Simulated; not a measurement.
# Ba4Bi4Zn2, PBE: a self-consistent calculation at fixed positions

Program: an electronic-structure code (development build), plane waves with its own PAW datasets. The cell is strained, with displaced atoms. It was generated, and needn't be a real material.

## Input

Lengths are in Å, energies in eV and positions fractional. Keys for the starting density, mixing and convergence are left out.

```yaml
crystal:
  lattice:
    - [-0.002943, -0.066076, 7.097837]
    - [6.834232, -3.404998, 3.579873]
    - [6.998624, 3.722684, -3.585821]
  atoms:
    - { symbol: Ba, position: [0.293655, 0.066881, 0.654691] }
    - { symbol: Ba, position: [0.708703, 0.914907, 0.312185] }
    - { symbol: Ba, position: [0.213876, 0.64925, 0.085277] }
    - { symbol: Ba, position: [0.804252, 0.338343, 0.930736] }
    - { symbol: Bi, position: [0.289276, 0.828048, 0.4085] }
    - { symbol: Bi, position: [0.692679, 0.201425, 0.564576] }
    - { symbol: Bi, position: [0.212042, 0.396184, 0.813884] }
    - { symbol: Bi, position: [0.780403, 0.604955, 0.164512] }
    - { symbol: Zn, position: [0.274343, 0.476572, 0.506078] }
    - { symbol: Zn, position: [0.753445, 0.496014, 0.509275] }
kpoints:
  mp_grid: { grid: [4, 3, 3], shift: [0.5, 0.5, 0.0] }
magnetization:
  spin_polarized: false
scf:
  occupations: { method: fermi_dirac }
  lower_state_search: "off"
hamiltonian:
  pseudopotentials: { kind: paw }
  xc: pbe
basis:
  ecutwfc: 420
```

## Result

- Free energy: -80029.0498 eV per cell, -8002.9050 eV per atom (its zero depends on the PAW datasets)
- Energy extrapolated to zero smearing: -80029.0327 eV per cell
- Valence electrons: 124
- k-points at the start of the run: 18
- Spin: not polarised

Electrons near each atom are the smooth valence density's integral over a sphere (radii in Å: Ba 1.40, Bi 1.40, Zn 1.40). The spheres may overlap, only waves up to 11 Å⁻¹ are summed, and the values aren't ionic charges.

| Atom | Electrons |
|---|---|
| Ba 1 | 7.41 |
| Ba 2 | 7.42 |
| Ba 3 | 7.39 |
| Ba 4 | 7.38 |
| Bi 5 | 13.02 |
| Bi 6 | 13.09 |
| Bi 7 | 13.02 |
| Bi 8 | 13.02 |
| Zn 9 | 11.33 |
| Zn 10 | 11.34 |

Long-wave Fourier components of the smooth valence density, as its integral over the cell times exp(-iG·r), in electrons:

| h k l | d, Å | Re | Im |
|---|---|---|---|
| 0 1 1 | 6.911 | 27.5 | 1.11 |
| 0 0 1 | 6.404 | -26.7 | -1.53 |
| 1 0 -1 | 6.314 | -0.34 | 1.45 |
| 1 1 0 | 6.313 | -0.52 | -1.78 |
| 0 1 0 | 6.170 | -27.1 | -2.23 |
| 1 1 -1 | 5.051 | -5.14 | 1.09 |
| 1 0 0 | 4.957 | -3.12 | -0.34 |
| 1 0 -2 | 4.144 | -20.8 | 2.68 |
| 1 1 1 | 4.090 | -19.6 | -1.79 |
| 1 2 0 | 4.016 | 19.8 | -3.19 |
| 1 -1 -1 | 3.968 | 16.8 | 2.84 |
| 0 1 2 | 3.941 | -15.5 | -0.61 |
| 1 -1 -2 | 3.865 | -1.55 | -2.94 |
| 1 2 1 | 3.864 | -3.96 | 3.11 |

This state isn't known to be the ground state.
